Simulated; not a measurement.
# K2F6RhNa, HSE06: a self-consistent calculation at fixed positions

Program: an electronic-structure code (development build), plane waves with its own PAW datasets. The cell is strained, with displaced atoms. It was generated, and needn't be a real material.

## Input

Lengths are in Å, energies in eV and positions fractional. Keys for the starting density, mixing and convergence are left out.

```yaml
crystal:
  lattice:
    - [-0.083245, 4.287323, 4.322989]
    - [4.242232, 0.044721, 4.195022]
    - [4.381291, 4.298417, -0.094338]
  atoms:
    - { symbol: K, position: [0.290831, 0.235351, 0.255024] }
    - { symbol: K, position: [0.719649, 0.746435, 0.795811] }
    - { symbol: F, position: [0.761083, 0.24655, 0.249495] }
    - { symbol: F, position: [0.258682, 0.739725, 0.239064] }
    - { symbol: F, position: [0.232467, 0.783289, 0.751203] }
    - { symbol: F, position: [0.80148, 0.228008, 0.77056] }
    - { symbol: F, position: [0.238517, 0.221748, 0.767483] }
    - { symbol: F, position: [0.76708, 0.752642, 0.232653] }
    - { symbol: Rh, position: [0.0411, 0.971187, 0.004225] }
    - { symbol: Na, position: [0.510855, 0.485262, 0.5062] }
kpoints:
  mp_grid: { grid: [2, 2, 2], shift: [0, 0, 0] }
magnetization:
  spin_polarized: false
scf:
  occupations: { method: gaussian, width: 0.0513 }
hamiltonian:
  pseudopotentials: { kind: paw }
  xc: hse06
basis:
  ecutwfc: 420
```

## Result

The hybrid ran on the mesh above. Its free energy and density were then corrected to a 4×4×4 mesh, by adding the change that a PBE run showed between the two meshes.

- Free energy: -15824.7913 eV per cell, -1582.4791 eV per atom (its zero depends on the PAW datasets)
- Valence electrons: 86
- k-points at the start of the run: 8
- Spin: not polarised

Electrons near each atom are the smooth valence density's integral over a sphere (radii in Å: K 1.40, F 0.96, Rh 1.40, Na 1.40). The spheres may overlap, only waves up to 11 Å⁻¹ are summed, and the values aren't ionic charges.

| Atom | Electrons |
|---|---|
| K 1 | 7.79 |
| K 2 | 7.80 |
| F 3 | 6.70 |
| F 4 | 6.77 |
| F 5 | 6.74 |
| F 6 | 6.73 |
| F 7 | 6.75 |
| F 8 | 6.71 |
| Rh 9 | 16.41 |
| Na 10 | 8.43 |

Long-wave Fourier components of the smooth valence density, as its integral over the cell times exp(-iG·r), in electrons:

| h k l | d, Å | Re | Im |
|---|---|---|---|
| 0 0 1 | 5.068 | 10.7 | -0.49 |
| 1 0 0 | 5.051 | 6.66 | -3.08 |
| 1 1 1 | 4.925 | 10.7 | -1.69 |
| 0 1 0 | 4.857 | 9.47 | 1.74 |
| 0 1 1 | 4.349 | 20.4 | 6.90 |
| 1 1 0 | 4.302 | 20.5 | -3.97 |
| 1 0 1 | 4.270 | 20.5 | 0.71 |
| 1 0 -1 | 3.140 | 15.9 | -3.32 |
| 1 1 2 | 3.067 | 16.5 | -1.59 |
| 2 1 1 | 3.043 | 16.3 | -3.87 |
| 1 -1 0 | 3.027 | 15.6 | -5.65 |
| 0 1 -1 | 3.018 | 16.1 | 1.91 |
| 1 2 1 | 2.983 | 16.4 | 0.67 |
| 0 1 2 | 2.661 | 2.20 | 2.09 |

This state isn't known to be the ground state.
